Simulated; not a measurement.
# Cu6Sn2, PBE with spin-orbit coupling: a self-consistent calculation at fixed positions

Program: an electronic-structure code (development build), plane waves with its own PAW datasets. The cell is a known structure type with other elements put in, at an estimated volume. It was generated, and needn't be a real material.

## Input

Lengths are in Å, energies in eV and positions fractional. Keys for the starting density, mixing and convergence are left out.

```yaml
crystal:
  lattice:
    - [5.531646, 0.0, 0.0]
    - [0.0, 4.430693, 0.0]
    - [0.0, 0.0, 4.805247]
  atoms:
    - { symbol: Cu, position: [0.0, 0.25, 0.6631] }
    - { symbol: Cu, position: [0.5, 0.25, 0.6631] }
    - { symbol: Cu, position: [0.5, 0.75, 0.3369] }
    - { symbol: Cu, position: [0.0, 0.75, 0.3369] }
    - { symbol: Cu, position: [0.25, 0.75, 0.8277] }
    - { symbol: Cu, position: [0.75, 0.25, 0.1723] }
    - { symbol: Sn, position: [0.25, 0.25, 0.1687] }
    - { symbol: Sn, position: [0.75, 0.75, 0.8313] }
kpoints:
  mp_grid: { grid: [3, 4, 4], shift: [0.0, 0.5, 0.0] }
magnetization:
  noncollinear: true
  spin_orbit: true
scf:
  occupations: { method: fermi_dirac }
hamiltonian:
  pseudopotentials: { kind: paw_fr }
  xc: pbe
basis:
  ecutwfc: 420
```

## Result

- Free energy: -51805.8415 eV per cell, -6475.7302 eV per atom (its zero depends on the PAW datasets)
- Energy extrapolated to zero smearing: -51805.8079 eV per cell
- Valence electrons: 142
- k-points at the start of the run: 12
- Spin: spinor wavefunctions, with every site's spin moment under 0.01 μB

Electrons near each atom are the smooth valence density's integral over a sphere (radii in Å: Cu 1.40, Sn 1.40). The spheres may overlap, only waves up to 11 Å⁻¹ are summed, and the values aren't ionic charges.

| Atom | Electrons |
|---|---|
| Cu 1 | 18.56 |
| Cu 2 | 18.56 |
| Cu 3 | 18.56 |
| Cu 4 | 18.56 |
| Cu 5 | 18.52 |
| Cu 6 | 18.52 |
| Sn 7 | 12.38 |
| Sn 8 | 12.38 |

Long-wave Fourier components of the smooth valence density, as its integral over the cell times exp(-iG·r), in electrons:

| h k l | d, Å | Re | Im |
|---|---|---|---|
| 0 0 1 | 4.805 | -8.59 | 0.00 |
| 1 0 1 | 3.628 | 11.3 | 0.00 |
| 1 0 -1 | 3.628 | -11.3 | 0.00 |
| 1 1 0 | 3.458 | 12.7 | 0.00 |
| 1 -1 0 | 3.458 | -12.7 | 0.00 |
| 0 1 1 | 3.257 | 9.73 | 0.00 |
| 0 1 -1 | 3.257 | -9.73 | 0.00 |
| 1 1 1 | 2.807 | 5.74 | 0.00 |
| 1 1 -1 | 2.807 | 5.74 | 0.00 |
| 1 -1 1 | 2.807 | -5.74 | 0.00 |
| 1 -1 -1 | 2.807 | -5.74 | 0.00 |
| 2 0 0 | 2.766 | 12.9 | 0.00 |
| 0 0 2 | 2.403 | -45.1 | 0.00 |
| 2 0 1 | 2.397 | -45.3 | 0.00 |

This state isn't known to be the ground state.
